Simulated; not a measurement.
# Ba3MgV2O9, PBE: a self-consistent calculation at fixed positions

Program: an electronic-structure code (development build), plane waves with its own PAW datasets. The cell is a slab in vacuum. It was generated, and needn't be a real material.

## Input

Lengths are in Å, energies in eV and positions fractional. Keys for the starting density, mixing and convergence are left out.

```yaml
crystal:
  lattice:
    - [7.123922, 0.0, 0.0]
    - [0.006069, 5.799442, 0.0]
    - [0.0, 0.0, 21.22239209]
  atoms:
    - { symbol: Ba, position: [0.668516, 0.964714, 0.56163688] }
    - { symbol: Ba, position: [0.332927, 0.466023, 0.48102345] }
    - { symbol: Ba, position: [0.005438, 0.966747, 0.40095375] }
    - { symbol: Mg, position: [0.496612, 0.955706, 0.40052035] }
    - { symbol: V, position: [0.178139, 0.961703, 0.56226913], spin: 2.0 }
    - { symbol: V, position: [0.822611, 0.456712, 0.48023792], spin: -2.0 }
    - { symbol: O, position: [0.005965, 0.462774, 0.40258228] }
    - { symbol: O, position: [0.998148, 0.694408, 0.52294846] }
    - { symbol: O, position: [0.007718, 0.21554, 0.52127698] }
    - { symbol: O, position: [0.324492, 0.970633, 0.48299817] }
    - { symbol: O, position: [0.319331, 0.207541, 0.59947965] }
    - { symbol: O, position: [0.320988, 0.720831, 0.59917376] }
    - { symbol: O, position: [0.669921, 0.213328, 0.440248] }
    - { symbol: O, position: [0.677407, 0.45028, 0.55838707] }
    - { symbol: O, position: [0.675689, 0.709414, 0.44315557] }
kpoints:
  mp_grid: { grid: [3, 3, 1], shift: [0.5, 0.5, 0.0] }
magnetization:
  spin_polarized: true
scf:
  occupations: { method: fermi_dirac }
hamiltonian:
  pseudopotentials: { kind: paw }
  xc: pbe
efield:
  axis: 3
  dipole_correction: true
basis:
  ecutwfc: 420
```

## Result

- Free energy: -30711.8137 eV per cell, -2047.4542 eV per atom (its zero depends on the PAW datasets)
- Energy extrapolated to zero smearing: -30711.7280 eV per cell
- Valence electrons: 120
- k-points at the start of the run: 5
- Spin: collinear
- Total spin moment of the cell: about -0.1 μB

Electrons near each atom are the smooth valence density's integral over a sphere (radii in Å: Ba 1.40, Mg 1.40, V 1.40, O 0.95). The spheres may overlap, only waves up to 11 Å⁻¹ are summed, and the values aren't ionic charges. The spin moments are the program's own, from other spheres that don't overlap.

| Atom | Electrons | Spin moment, μB |
|---|---|---|
| Ba 1 | 7.32 | 0.00 |
| Ba 2 | 7.36 | 0.00 |
| Ba 3 | 7.33 | -0.01 |
| Mg 4 | 9.02 | -0.04 |
| V 5 | 12.57 | -0.13 |
| V 6 | 12.58 | -0.04 |
| O 7 | 5.50 | 0.02 |
| O 8 | 5.54 | 0.06 |
| O 9 | 5.55 | 0.05 |
| O 10 | 5.61 | 0.00 |
| O 11 | 5.44 | 0.18 |
| O 12 | 5.45 | 0.15 |
| O 13 | 5.59 | 0.00 |
| O 14 | 5.49 | 0.03 |
| O 15 | 5.60 | 0.01 |

Long-wave Fourier components of the smooth valence density, as its integral over the cell times exp(-iG·r), in electrons:

| h k l | d, Å | Re | Im |
|---|---|---|---|
| 0 0 1 | 21.222 | -108 | -3.08 |
| 0 0 2 | 10.611 | 78.1 | 4.04 |
| 1 0 0 | 7.124 | 3.10 | -1.14 |
| 0 0 3 | 7.074 | -40.1 | -2.32 |
| 1 0 1 | 6.754 | 5.56 | -2.67 |
| 1 0 -1 | 6.754 | -12.6 | 2.07 |
| 1 0 2 | 5.915 | -10.5 | 6.29 |
| 1 0 -2 | 5.915 | 20.1 | 1.22 |
| 0 1 0 | 5.799 | 8.99 | 1.27 |
| 0 1 1 | 5.594 | -6.40 | 0.10 |
| 0 1 -1 | 5.594 | -6.21 | -1.43 |
| 0 0 4 | 5.306 | 6.68 | -0.95 |
| 0 1 2 | 5.089 | -0.06 | -3.48 |
| 0 1 -2 | 5.089 | -1.05 | 1.77 |

This state isn't known to be the ground state.
